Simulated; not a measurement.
# Sn2Be2F12, PBE: a self-consistent calculation at fixed positions

Program: an electronic-structure code (development build), plane waves with its own PAW datasets. The cell is disordered. It was generated, and needn't be a real material.

## Input

Lengths are in Å, energies in eV and positions fractional. Keys for the starting density, mixing and convergence are left out.

```yaml
crystal:
  lattice:
    - [5.412973, 0.763564, -0.221402]
    - [0.798771, 5.766036, 0.395539]
    - [-1.378463, -0.132237, 7.679222]
  atoms:
    - { symbol: Sn, position: [0.612809, 0.661788, 0.904887] }
    - { symbol: Sn, position: [0.766232, 0.205975, 0.30187] }
    - { symbol: Be, position: [0.14387, 0.72514, 0.076475] }
    - { symbol: Be, position: [0.223437, 0.436829, 0.377103] }
    - { symbol: F, position: [0.895492, 0.856791, 0.719164] }
    - { symbol: F, position: [0.354716, 0.389322, 0.695464] }
    - { symbol: F, position: [0.274758, 0.927464, 0.335034] }
    - { symbol: F, position: [0.400711, 0.07095, 0.573254] }
    - { symbol: F, position: [0.679342, 0.460623, 0.591242] }
    - { symbol: F, position: [0.278504, 0.747871, 0.572448] }
    - { symbol: F, position: [0.179974, 0.033957, 0.75416] }
    - { symbol: F, position: [0.027255, 0.388803, 0.791448] }
    - { symbol: F, position: [0.402232, 0.002227, 0.112615] }
    - { symbol: F, position: [0.783954, 0.689594, 0.258993] }
    - { symbol: F, position: [0.663671, 0.801171, 0.483079] }
    - { symbol: F, position: [0.372987, 0.329814, 0.9889] }
kpoints:
  mp_grid: { grid: [4, 3, 3], shift: [0.0, 0.5, 0.0] }
magnetization:
  spin_polarized: false
scf:
  occupations: { method: fermi_dirac }
  lower_state_search: "off"
hamiltonian:
  pseudopotentials: { kind: paw }
  xc: pbe
basis:
  ecutwfc: 420
```

## Result

- Free energy: -21904.1643 eV per cell, -1369.0103 eV per atom (its zero depends on the PAW datasets)
- Energy extrapolated to zero smearing: -21903.8745 eV per cell
- Valence electrons: 116
- k-points at the start of the run: 19
- Spin: not polarised

Electrons near each atom are the smooth valence density's integral over a sphere (radii in Å: Sn 1.40, Be 1.31, F 0.96). The spheres may overlap, only waves up to 11 Å⁻¹ are summed, and the values aren't ionic charges.

| Atom | Electrons |
|---|---|
| Sn 1 | 11.71 |
| Sn 2 | 11.70 |
| Be 3 | 0.86 |
| Be 4 | 0.87 |
| F 5 | 6.45 |
| F 6 | 6.45 |
| F 7 | 6.50 |
| F 8 | 6.44 |
| F 9 | 6.48 |
| F 10 | 6.47 |
| F 11 | 6.43 |
| F 12 | 6.43 |
| F 13 | 6.55 |
| F 14 | 6.55 |
| F 15 | 6.42 |
| F 16 | 6.52 |

Long-wave Fourier components of the smooth valence density, as its integral over the cell times exp(-iG·r), in electrons:

| h k l | d, Å | Re | Im |
|---|---|---|---|
| 0 0 1 | 7.586 | -11.6 | 12.4 |
| 0 1 0 | 5.594 | 4.70 | 6.22 |
| 1 0 0 | 5.122 | -18.1 | 0.99 |
| 1 0 -1 | 4.794 | -14.9 | -5.88 |
| 0 1 1 | 4.709 | -9.83 | -16.7 |
| 1 1 0 | 4.458 | -8.99 | -16.7 |
| 0 1 -1 | 4.321 | -6.59 | 7.42 |
| 1 1 -1 | 4.084 | -8.22 | 3.95 |
| 1 0 1 | 3.850 | 11.3 | 0.10 |
| 0 0 2 | 3.793 | -11.6 | -1.10 |
| 1 1 1 | 3.641 | -9.39 | -2.18 |
| 1 0 -2 | 3.457 | -11.8 | -12.1 |
| 1 -1 0 | 3.337 | 9.59 | -12.3 |
| 1 -1 -1 | 3.315 | 13.3 | -16.8 |

This state isn't known to be the ground state.
